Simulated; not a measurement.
# NbO6Rb2Tb, r2SCAN: a self-consistent calculation at fixed positions

Program: an electronic-structure code (development build), plane waves with its own PAW datasets. The cell is a known structure type with other elements put in, at an estimated volume. It was generated, and needn't be a real material.

## Input

Lengths are in Å, energies in eV and positions fractional. Keys for the starting density, mixing and convergence are left out.

```yaml
crystal:
  lattice:
    - [0.0, 6.16007684, 0.0]
    - [6.16007684, 0.0, 0.0]
    - [3.08003842, 3.08003842, -4.36545154]
  atoms:
    - { symbol: Nb, position: [0.5, 0.5, 0.0] }
    - { symbol: O, position: [0.292, 0.242, 0.0] }
    - { symbol: O, position: [0.242, 0.708, 0.0] }
    - { symbol: O, position: [0.708, 0.758, 0.0] }
    - { symbol: O, position: [0.758, 0.292, 0.0] }
    - { symbol: Rb, position: [0.75, 0.25, 0.5] }
    - { symbol: Rb, position: [0.25, 0.75, 0.5] }
    - { symbol: O, position: [0.271, 0.271, 0.458] }
    - { symbol: O, position: [0.729, 0.729, 0.542] }
    - { symbol: Tb, position: [0.0, 0.0, 0.0] }
kpoints:
  mp_grid: { grid: [4, 4, 4], shift: [0.0, 0.0, 0.5] }
magnetization:
  spin_polarized: false
scf:
  occupations: { method: fermi_dirac, width: 0.014 }
  lower_state_search: standard
hamiltonian:
  pseudopotentials: { kind: paw }
  xc: r2scan
total_charge: 2
basis:
  ecutwfc: 500
```

## Result

- Free energy: -24500.9383 eV per cell, -2450.0938 eV per atom (its zero depends on the PAW datasets)
- Energy extrapolated to zero smearing: -24500.9336 eV per cell
- Valence electrons: 84
- k-points at the start of the run: 32 (the crystal's symmetry wasn't imposed)
- Spin: not polarised

Electrons near each atom are the smooth valence density's integral over a sphere (radii in Å: Nb 1.40, O 0.95, Rb 1.40, Tb 1.40). The spheres may overlap, only waves up to 11 Å⁻¹ are summed, and the values aren't ionic charges.

| Atom | Electrons |
|---|---|
| Nb 1 | 11.53 |
| O 2 | 5.48 |
| O 3 | 5.48 |
| O 4 | 5.48 |
| O 5 | 5.48 |
| Rb 6 | 7.45 |
| Rb 7 | 7.45 |
| O 8 | 5.50 |
| O 9 | 5.50 |
| Tb 10 | 16.53 |

Long-wave Fourier components of the smooth valence density, as its integral over the cell times exp(-iG·r), in electrons:

| h k l | d, Å | Re | Im |
|---|---|---|---|
| 0 1 0 | 5.033 | 1.76 | 0.00 |
| 0 1 1 | 5.033 | 1.77 | 0.00 |
| 1 0 0 | 5.033 | 1.76 | 0.00 |
| 1 0 1 | 5.033 | 1.76 | 0.00 |
| 0 0 1 | 4.365 | 22.0 | 0.00 |
| 1 1 1 | 4.356 | 21.3 | 0.00 |
| 1 -1 0 | 4.356 | 21.3 | 0.00 |
| 1 1 0 | 3.083 | 18.1 | 0.00 |
| 1 1 2 | 3.083 | 18.1 | 0.00 |
| 1 -1 1 | 3.083 | 18.1 | 0.00 |
| 1 -1 -1 | 3.083 | 18.1 | 0.00 |
| 0 2 1 | 3.080 | 19.3 | 0.00 |
| 2 0 1 | 3.080 | 19.3 | 0.00 |
| 0 1 2 | 2.631 | 6.11 | 0.00 |

This state isn't known to be the ground state.
